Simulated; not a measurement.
# Mo2Ta2Be2, r2SCAN with spin-orbit coupling: a self-consistent calculation at fixed positions

Program: an electronic-structure code (development build), plane waves with its own PAW datasets. The cell is a known structure type with other elements put in, at an estimated volume. It was generated, and needn't be a real material.

## Input

Lengths are in Å, energies in eV and positions fractional. Keys for the starting density, mixing and convergence are left out.

```yaml
crystal:
  lattice:
    - [3.092521, 0.0, 0.0]
    - [0.0, 3.092521, 0.0]
    - [0.0, 0.0, 7.829167]
  atoms:
    - { symbol: Mo, position: [0.0, 0.5, 0.9], spin: 2, spin_axis: [0.0, 0.0, 1.0] }
    - { symbol: Mo, position: [0.5, 0.0, 0.1], spin: 2, spin_axis: [0.0, 0.0, 1.0] }
    - { symbol: Ta, position: [0.0, 0.5, 0.335] }
    - { symbol: Ta, position: [0.5, 0.0, 0.665] }
    - { symbol: Be, position: [0.0, 0.5, 0.617] }
    - { symbol: Be, position: [0.5, 0.0, 0.383] }
kpoints:
  mp_grid: { grid: [6, 6, 3], shift: [0.5, 0.5, 0.5] }
magnetization:
  noncollinear: true
  spin_orbit: true
scf:
  occupations: { method: gaussian, width: 0.0618 }
hamiltonian:
  pseudopotentials: { kind: paw_fr }
  xc: r2scan
basis:
  ecutwfc: 500
```

## Result

- Free energy: -29947.2360 eV per cell, -4991.2060 eV per atom (its zero depends on the PAW datasets)
- Energy extrapolated to zero smearing: -29947.2307 eV per cell
- Valence electrons: 58
- k-points at the start of the run: 12
- Spin: spinor wavefunctions, with every site's spin moment under 0.01 μB

Electrons near each atom are the smooth valence density's integral over a sphere (radii in Å: Mo 1.40, Ta 1.40, Be 1.31). The spheres may overlap, only waves up to 11 Å⁻¹ are summed, and the values aren't ionic charges.

| Atom | Electrons |
|---|---|
| Mo 1 | 12.94 |
| Mo 2 | 12.94 |
| Ta 3 | 11.74 |
| Ta 4 | 11.74 |
| Be 5 | 3.42 |
| Be 6 | 3.42 |

Long-wave Fourier components of the smooth valence density, as its integral over the cell times exp(-iG·r), in electrons:

| h k l | d, Å | Re | Im |
|---|---|---|---|
| 0 0 1 | 7.829 | 6.15 | 0.00 |
| 0 0 2 | 3.915 | -2.12 | 0.00 |
| 0 1 1 | 2.876 | 0.00 | 1.29 |
| 0 1 -1 | 2.876 | 0.00 | -1.29 |
| 1 0 1 | 2.876 | 0.00 | -1.29 |
| 1 0 -1 | 2.876 | 0.00 | 1.29 |
| 0 0 3 | 2.610 | 7.56 | 0.00 |
| 0 1 2 | 2.427 | 0.00 | -19.1 |
| 0 1 -2 | 2.427 | 0.00 | 19.1 |
| 1 0 2 | 2.427 | 0.00 | 19.1 |
| 1 0 -2 | 2.427 | 0.00 | -19.1 |
| 1 1 0 | 2.187 | -18.6 | 0.00 |
| 1 -1 0 | 2.187 | -18.6 | 0.00 |
| 1 1 1 | 2.106 | -3.56 | 0.00 |

This state isn't known to be the ground state.
